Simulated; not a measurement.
# Si17C18, r2SCAN: a self-consistent calculation at fixed positions

Program: an electronic-structure code (development build), plane waves with its own PAW datasets. The cell is a crystal's, with a point defect. It was generated, and needn't be a real material.

## Input

Lengths are in Å, energies in eV and positions fractional. Keys for the starting density, mixing and convergence are left out.

```yaml
crystal:
  lattice:
    - [9.20394847, 0.0, 0.0]
    - [-4.60197424, 7.97085319, 0.0]
    - [0.0, 0.0, 4.95479226]
  atoms:
    - { symbol: Si, position: [0.111111111, 0.222222222, 0.0] }
    - { symbol: Si, position: [0.111111111, 0.555555556, 0.0] }
    - { symbol: Si, position: [0.444444444, 0.888888889, 0.0] }
    - { symbol: Si, position: [0.444444444, 0.222222222, 0.0] }
    - { symbol: Si, position: [0.444444444, 0.555555556, 0.0] }
    - { symbol: Si, position: [0.777777778, 0.888888889, 0.0] }
    - { symbol: Si, position: [0.777777778, 0.222222222, 0.0] }
    - { symbol: Si, position: [0.777777778, 0.555555556, 0.0] }
    - { symbol: Si, position: [0.222222222, 0.777777778, 0.5] }
    - { symbol: Si, position: [0.222222222, 0.111111111, 0.5] }
    - { symbol: Si, position: [0.222222222, 0.444444444, 0.5] }
    - { symbol: Si, position: [0.555555556, 0.777777778, 0.5] }
    - { symbol: Si, position: [0.555555556, 0.111111111, 0.5] }
    - { symbol: Si, position: [0.555555556, 0.444444444, 0.5] }
    - { symbol: Si, position: [0.888888889, 0.777777778, 0.5] }
    - { symbol: Si, position: [0.888888889, 0.111111111, 0.5] }
    - { symbol: Si, position: [0.888888889, 0.444444444, 0.5] }
    - { symbol: C, position: [0.111111111, 0.888888889, 0.37103311], spin: 0.25 }
    - { symbol: C, position: [0.111111111, 0.222222222, 0.379] }
    - { symbol: C, position: [0.111111111, 0.555555556, 0.379] }
    - { symbol: C, position: [0.444444444, 0.888888889, 0.379] }
    - { symbol: C, position: [0.444444444, 0.222222222, 0.379] }
    - { symbol: C, position: [0.444444444, 0.555555556, 0.379] }
    - { symbol: C, position: [0.777777778, 0.888888889, 0.379] }
    - { symbol: C, position: [0.777777778, 0.222222222, 0.379] }
    - { symbol: C, position: [0.777777778, 0.555555556, 0.379] }
    - { symbol: C, position: [0.219876765, 0.780123235, 0.881554203], spin: 0.25 }
    - { symbol: C, position: [0.219876765, 0.106420197, 0.881554203], spin: 0.25 }
    - { symbol: C, position: [0.222222222, 0.444444444, 0.879] }
    - { symbol: C, position: [0.555555556, 0.777777778, 0.879] }
    - { symbol: C, position: [0.555555556, 0.111111111, 0.879] }
    - { symbol: C, position: [0.555555556, 0.444444444, 0.879] }
    - { symbol: C, position: [0.893579803, 0.780123235, 0.881554203], spin: 0.25 }
    - { symbol: C, position: [0.888888889, 0.111111111, 0.879] }
    - { symbol: C, position: [0.888888889, 0.444444444, 0.879] }
kpoints:
  mp_grid: { grid: [3, 3, 4], shift: [0.0, 0.0, 0.5] }
magnetization:
  spin_polarized: true
scf:
  occupations: { method: gaussian, width: 0.0522 }
hamiltonian:
  pseudopotentials: { kind: paw }
  xc: r2scan
basis:
  ecutwfc: 500
total_charge: -3
```

## Result

- Free energy: -15364.2668 eV per cell, -438.9791 eV per atom (its zero depends on the PAW datasets)
- Energy extrapolated to zero smearing: -15364.2667 eV per cell
- Valence electrons: 143
- k-points at the start of the run: 8
- Spin: collinear
- Total spin moment of the cell: about 1.0 μB

Electrons near each atom are the smooth valence density's integral over a sphere (radii in Å: Si 1.40, C 1.06). The spheres may overlap, only waves up to 11 Å⁻¹ are summed, and the values aren't ionic charges. The spin moments are the program's own, from other spheres that don't overlap.

| Atom | Electrons | Spin moment, μB |
|---|---|---|
| Si 1 | 4.69 | 0.00 |
| Si 2 | 4.69 | 0.00 |
| Si 3 | 4.69 | 0.00 |
| Si 4 | 4.69 | 0.00 |
| Si 5 | 4.69 | 0.00 |
| Si 6 | 4.69 | 0.00 |
| Si 7 | 4.72 | 0.00 |
| Si 8 | 4.69 | 0.00 |
| Si 9 | 4.64 | 0.00 |
| Si 10 | 4.64 | 0.00 |
| Si 11 | 4.70 | 0.00 |
| Si 12 | 4.70 | 0.00 |
| Si 13 | 4.69 | 0.00 |
| Si 14 | 4.70 | 0.00 |
| Si 15 | 4.64 | 0.00 |
| Si 16 | 4.69 | 0.00 |
| Si 17 | 4.69 | 0.00 |
| C 18 | 4.01 | 0.42 |
| C 19 | 4.38 | 0.00 |
| C 20 | 4.38 | 0.00 |
| C 21 | 4.38 | 0.00 |
| C 22 | 4.38 | 0.00 |
| C 23 | 4.38 | 0.00 |
| C 24 | 4.38 | 0.00 |
| C 25 | 4.38 | 0.00 |
| C 26 | 4.38 | 0.00 |
| C 27 | 4.08 | 0.06 |
| C 28 | 4.08 | 0.06 |
| C 29 | 4.39 | 0.00 |
| C 30 | 4.39 | 0.00 |
| C 31 | 4.38 | 0.00 |
| C 32 | 4.39 | 0.00 |
| C 33 | 4.08 | 0.06 |
| C 34 | 4.38 | 0.00 |
| C 35 | 4.38 | 0.00 |

Long-wave Fourier components of the smooth valence density, as its integral over the cell times exp(-iG·r), in electrons:

| h k l | d, Å | Re | Im |
|---|---|---|---|
| 0 1 0 | 7.971 | -2.15 | -1.83 |
| 1 0 0 | 7.971 | -2.15 | 1.83 |
| 1 -1 0 | 7.971 | -0.51 | 2.77 |
| 0 0 1 | 4.955 | -1.71 | 0.10 |
| 1 1 0 | 4.602 | -1.95 | 0.00 |
| 1 -2 0 | 4.602 | 0.97 | 1.69 |
| 2 -1 0 | 4.602 | 0.97 | 1.69 |
| 0 1 1 | 4.208 | -1.20 | -0.97 |
| 0 1 -1 | 4.208 | -1.14 | -0.97 |
| 1 0 1 | 4.208 | -1.14 | 0.97 |
| 1 0 -1 | 4.208 | -1.20 | 0.97 |
| 1 -1 1 | 4.208 | -0.24 | 1.52 |
| 1 -1 -1 | 4.208 | -0.27 | 1.47 |
| 0 2 0 | 3.985 | -0.34 | -1.50 |

This state isn't known to be the ground state.
